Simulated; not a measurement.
# O6B2Tl6, a composed functional: a self-consistent calculation at fixed positions

Program: an electronic-structure code (development build), plane waves with its own PAW datasets. The cell is a known structure type with other elements put in, at an estimated volume, with no exact symmetry. It was generated, and needn't be a real material.

## Input

Lengths are in Å, energies in eV and positions fractional. Keys for the starting density, mixing and convergence are left out.

```yaml
crystal:
  lattice:
    - [8.84251006, -0.06906014, -0.01665121]
    - [-4.48106312, 8.3777751, -0.02255086]
    - [-0.00677738, -0.01451104, 3.69773838]
  atoms:
    - { symbol: O, position: [0.568937, 0.16052, 0.24194] }
    - { symbol: O, position: [0.409461, 0.571109, 0.739389] }
    - { symbol: O, position: [0.847024, 0.417374, 0.243855] }
    - { symbol: O, position: [0.426171, 0.840989, 0.753747] }
    - { symbol: O, position: [0.581245, 0.423172, 0.261243] }
    - { symbol: O, position: [0.16953, 0.591132, 0.747723] }
    - { symbol: B, position: [0.67301, 0.339968, 0.247502] }
    - { symbol: B, position: [0.331825, 0.667412, 0.735744] }
    - { symbol: Tl, position: [0.293848, 0.354376, 0.269353] }
    - { symbol: Tl, position: [0.93974, 0.297757, 0.742893] }
    - { symbol: Tl, position: [0.650872, 0.947225, 0.2596] }
    - { symbol: Tl, position: [0.708274, 0.650331, 0.752973] }
    - { symbol: Tl, position: [0.057752, 0.69916, 0.231931] }
    - { symbol: Tl, position: [0.355985, 0.063468, 0.764052] }
kpoints:
  mp_grid: { grid: [3, 2, 5], shift: [0.0, 0.0, 0.5] }
magnetization:
  spin_polarized: false
scf:
  occupations: { method: fermi_dirac }
  lower_state_search: "off"
hamiltonian:
  pseudopotentials: { kind: paw }
  xc:
    exchange: { pbe: { weight: 1.0, kappa: 0.886, mu: 0.1248 } }
    correlation: lyp
basis:
  ecutwfc: 420
```

## Result

- Free energy: -71277.3940 eV per cell, -5091.2424 eV per atom (its zero depends on the PAW datasets)
- Energy extrapolated to zero smearing: -71277.3939 eV per cell
- Valence electrons: 120
- k-points at the start of the run: 16
- Spin: not polarised

Electrons near each atom are the smooth valence density's integral over a sphere (radii in Å: O 0.95, B 1.15, Tl 1.40). The spheres may overlap, only waves up to 11 Å⁻¹ are summed, and the values aren't ionic charges.

| Atom | Electrons |
|---|---|
| O 1 | 5.70 |
| O 2 | 5.80 |
| O 3 | 5.83 |
| O 4 | 5.73 |
| O 5 | 5.80 |
| O 6 | 5.92 |
| B 7 | 5.00 |
| B 8 | 5.60 |
| Tl 9 | 11.22 |
| Tl 10 | 11.20 |
| Tl 11 | 11.19 |
| Tl 12 | 11.20 |
| Tl 13 | 11.21 |
| Tl 14 | 11.21 |

Long-wave Fourier components of the smooth valence density, as the integral over the cell of the density times exp(-iG·r), in electrons:

| h k l | d, Å | Re | Im |
|---|---|---|---|
| 0 1 0 | 8.342 | -16.0 | -0.47 |
| 1 -1 0 | 7.862 | -15.9 | 0.25 |
| 1 0 0 | 7.764 | -15.1 | -0.27 |
| 1 -2 0 | 4.740 | -12.1 | -0.03 |
| 1 1 0 | 4.676 | -13.9 | 1.55 |
| 2 -1 0 | 4.421 | -12.7 | 0.42 |
| 0 2 0 | 4.171 | -1.64 | -0.99 |
| 2 -2 0 | 3.931 | -1.22 | -0.41 |
| 2 0 0 | 3.882 | -2.19 | 1.60 |
| 0 0 1 | 3.698 | -0.37 | 0.13 |
| 0 1 -1 | 3.390 | 13.4 | 1.05 |
| 0 1 1 | 3.371 | -10.9 | 1.47 |
| 1 0 -1 | 3.347 | -10.8 | 0.54 |
| 1 -1 1 | 3.346 | -13.3 | -2.59 |

This state isn't known to be the ground state.
